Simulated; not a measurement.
# S4Nd2, a composed functional: a self-consistent calculation at fixed positions

Program: an electronic-structure code (development build), plane waves with its own PAW datasets. The cell is a known structure type with other elements put in, then strained and with its atoms displaced. It was generated, and needn't be a real material.

## Input

Lengths are in Å, energies in eV and positions fractional. Keys for the starting density, mixing and convergence are left out.

```yaml
crystal:
  lattice:
    - [3.981731, -0.015469, 0.006515]
    - [-0.015469, 4.00504, -0.006887]
    - [0.013292, -0.01405, 8.138471]
  atoms:
    - { symbol: S, position: [0.002798, 0.990995, 0.999051] }
    - { symbol: S, position: [0.495935, 0.519674, 0.99947] }
    - { symbol: S, position: [0.515044, 0.003179, 0.627437] }
    - { symbol: S, position: [0.001451, 0.502287, 0.367043] }
    - { symbol: Nd, position: [0.494978, 0.004215, 0.2704] }
    - { symbol: Nd, position: [0.010198, 0.491208, 0.726903] }
kpoints:
  mp_grid: { grid: [5, 5, 3], shift: [0.0, 0.0, 0.5] }
magnetization:
  spin_polarized: false
scf:
  occupations: { method: fermi_dirac }
  lower_state_search: "off"
hamiltonian:
  pseudopotentials: { kind: paw }
  xc: { exchange: slater, correlation: lda }
basis:
  ecutwfc: 420
```

## Result

- Free energy: -17773.8091 eV per cell, -2962.3015 eV per atom (its zero depends on the PAW datasets)
- Energy extrapolated to zero smearing: -17773.2191 eV per cell
- Valence electrons: 52
- k-points at the start of the run: 38
- Spin: not polarised

Electrons near each atom are the smooth valence density's integral over a sphere (radii in Å: S 1.32, Nd 1.40). The spheres may overlap, only waves up to 11 Å⁻¹ are summed, and the values aren't ionic charges.

| Atom | Electrons |
|---|---|
| S 1 | 5.15 |
| S 2 | 5.15 |
| S 3 | 5.30 |
| S 4 | 5.30 |
| Nd 5 | 11.48 |
| Nd 6 | 11.47 |

Long-wave Fourier components of the smooth valence density, as its integral over the cell times exp(-iG·r), in electrons:

| h k l | d, Å | Re | Im |
|---|---|---|---|
| 0 0 1 | 8.138 | -0.01 | -0.11 |
| 0 0 2 | 4.069 | -9.96 | -0.24 |
| 0 1 0 | 4.005 | 0.03 | -0.08 |
| 1 0 0 | 3.982 | 0.00 | -0.67 |
| 0 1 -1 | 3.598 | -0.25 | 11.4 |
| 0 1 1 | 3.588 | 0.38 | -9.99 |
| 1 0 1 | 3.581 | -0.06 | 10.5 |
| 1 0 -1 | 3.572 | -0.05 | -10.9 |
| 0 1 -2 | 2.859 | 0.26 | 2.44 |
| 1 0 2 | 2.850 | 0.09 | 2.01 |
| 0 1 2 | 2.849 | -0.03 | -0.64 |
| 1 0 -2 | 2.841 | -0.29 | -1.07 |
| 1 -1 0 | 2.835 | -12.2 | 0.71 |
| 1 1 0 | 2.813 | -12.1 | 0.21 |

This state isn't known to be the ground state.
